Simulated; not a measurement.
# Mo2C3Er2, r2SCAN +U: a self-consistent calculation at fixed positions

Program: an electronic-structure code (development build), plane waves with its own PAW datasets. The cell is disordered. It was generated, and needn't be a real material.

## Input

Lengths are in Å, energies in eV and positions fractional. Keys for the starting density, mixing and convergence are left out.

```yaml
crystal:
  lattice:
    - [5.295691, -0.094383, 1.024979]
    - [-0.010606, 4.319675, 0.592177]
    - [-0.131097, -0.215468, 4.694525]
  atoms:
    - { symbol: Mo, position: [0.235492, 0.365466, 0.505114] }
    - { symbol: Mo, position: [0.90623, 0.81121, 0.635726] }
    - { symbol: C, position: [0.252605, 0.314028, 0.038636] }
    - { symbol: Er, position: [0.765564, 0.345111, 0.294501] }
    - { symbol: Er, position: [0.376871, 0.831772, 0.845045] }
    - { symbol: C, position: [0.278179, 0.877202, 0.359034] }
    - { symbol: C, position: [0.735231, 0.865691, 0.088037] }
kpoints:
  mp_grid: { grid: [4, 4, 4], shift: [0.0, 0.5, 0.0] }
magnetization:
  spin_polarized: false
scf:
  occupations: { method: fermi_dirac }
hamiltonian:
  pseudopotentials: { kind: paw }
  xc: r2scan
  hubbard:
    projectors: atomic
    sites: [{ species: Er, l: f, u: 6.18, j: 0.48 }]
basis:
  ecutwfc: 500
```

## Result

- Free energy: -34872.6054 eV per cell, -4981.8008 eV per atom (its zero depends on the PAW datasets)
- Energy extrapolated to zero smearing: -34872.5098 eV per cell
- Valence electrons: 84
- k-points at the start of the run: 32
- Spin: not polarised

Electrons near each atom are the smooth valence density's integral over a sphere (radii in Å: Mo 1.40, C 1.06, Er 1.40). The spheres may overlap, only waves up to 11 Å⁻¹ are summed, and the values aren't ionic charges.

| Atom | Electrons |
|---|---|
| Mo 1 | 12.79 |
| Mo 2 | 12.73 |
| C 3 | 3.51 |
| Er 4 | 20.26 |
| Er 5 | 20.42 |
| C 6 | 3.62 |
| C 7 | 3.55 |

Eigenvalues of the Hubbard occupation matrices (for one spin):

- Er 4 4f: 0.00 0.93 0.95 0.97 0.99 1.00 1.00
- Er 5 4f: 0.01 0.90 0.96 0.97 0.99 0.99 1.00

Long-wave Fourier components of the smooth valence density, as its integral over the cell times exp(-iG·r), in electrons:

| h k l | d, Å | Re | Im |
|---|---|---|---|
| 1 0 0 | 5.322 | -2.07 | -2.77 |
| 0 0 1 | 4.619 | -8.59 | 1.00 |
| 0 1 0 | 4.342 | -1.13 | 4.30 |
| 1 0 1 | 3.810 | 7.37 | -8.53 |
| 1 -1 0 | 3.379 | -13.8 | -0.22 |
| 1 1 0 | 3.350 | 4.31 | -11.2 |
| 0 1 1 | 3.317 | -17.7 | 25.3 |
| 1 0 -1 | 3.237 | -31.0 | 1.10 |
| 0 1 -1 | 3.030 | 34.8 | -4.06 |
| 1 1 1 | 2.966 | -1.92 | -19.8 |
| 1 -1 1 | 2.772 | -15.0 | 9.69 |
| 1 -1 -1 | 2.685 | -1.69 | -0.86 |
| 2 0 0 | 2.661 | -22.6 | 21.4 |
| 1 1 -1 | 2.514 | 4.21 | -2.28 |

This state isn't known to be the ground state.
